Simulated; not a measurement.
# F6Rb2Th, PBE: a self-consistent calculation at fixed positions

Program: an electronic-structure code (development build), plane waves with its own PAW datasets. The cell is strained, with displaced atoms. It was generated, and needn't be a real material.

## Input

Lengths are in Å, energies in eV and positions fractional. Keys for the starting density, mixing and convergence are left out.

```yaml
crystal:
  lattice:
    - [3.365134, 5.861433, -0.007015]
    - [-3.363027, 5.860216, -0.005828]
    - [-0.000664, -0.004146, 3.762876]
  atoms:
    - { symbol: F, position: [0.218347, 0.75861, 0.489579] }
    - { symbol: F, position: [0.773112, 0.016522, 0.544944] }
    - { symbol: F, position: [0.977643, 0.225782, 0.496054] }
    - { symbol: Rb, position: [0.362422, 0.338472, 0.457415] }
    - { symbol: Rb, position: [0.714688, 0.625321, 0.502776] }
    - { symbol: F, position: [0.638249, 0.356547, 0.018266] }
    - { symbol: F, position: [0.363666, 0.005394, 0.042612] }
    - { symbol: F, position: [0.969562, 0.655791, 0.025715] }
    - { symbol: Th, position: [0.002189, 0.998723, 0.011124] }
kpoints:
  mp_grid: { grid: [3, 3, 5], shift: [0.5, 0.5, 0.0] }
magnetization:
  spin_polarized: false
scf:
  occupations: { method: fermi_dirac }
  lower_state_search: "off"
hamiltonian:
  pseudopotentials: { kind: paw }
  xc: pbe
basis:
  ecutwfc: 420
```

## Result

- Free energy: -24632.9211 eV per cell, -2736.9912 eV per atom (its zero depends on the PAW datasets)
- Energy extrapolated to zero smearing: -24632.9211 eV per cell
- Valence electrons: 72
- k-points at the start of the run: 23
- Spin: not polarised

Electrons near each atom are the smooth valence density's integral over a sphere (radii in Å: F 0.96, Rb 1.40, Th 1.40). The spheres may overlap, only waves up to 11 Å⁻¹ are summed, and the values aren't ionic charges.

| Atom | Electrons |
|---|---|
| F 1 | 6.74 |
| F 2 | 6.75 |
| F 3 | 6.77 |
| Rb 4 | 7.54 |
| Rb 5 | 7.55 |
| F 6 | 6.71 |
| F 7 | 6.67 |
| F 8 | 6.70 |
| Th 9 | 8.45 |

Long-wave Fourier components of the smooth valence density, as its integral over the cell times exp(-iG·r), in electrons:

| h k l | d, Å | Re | Im |
|---|---|---|---|
| 1 1 0 | 5.861 | 9.92 | 1.81 |
| 1 0 0 | 5.836 | 8.86 | 3.72 |
| 0 1 0 | 5.834 | 6.42 | -1.44 |
| 0 0 1 | 3.763 | -5.09 | -3.86 |
| 2 1 0 | 3.379 | 3.38 | 1.51 |
| 1 2 0 | 3.378 | 1.62 | -6.11 |
| 1 -1 0 | 3.364 | 1.13 | -8.98 |
| 1 1 -1 | 3.170 | -1.79 | -1.90 |
| 1 0 -1 | 3.164 | 2.17 | -1.49 |
| 0 1 -1 | 3.163 | 2.41 | -0.14 |
| 1 1 1 | 3.163 | -3.55 | 0.13 |
| 0 1 1 | 3.161 | 1.47 | 2.30 |
| 1 0 1 | 3.160 | -4.62 | 0.44 |
| 2 2 0 | 2.930 | -0.41 | 2.75 |

This state isn't known to be the ground state.
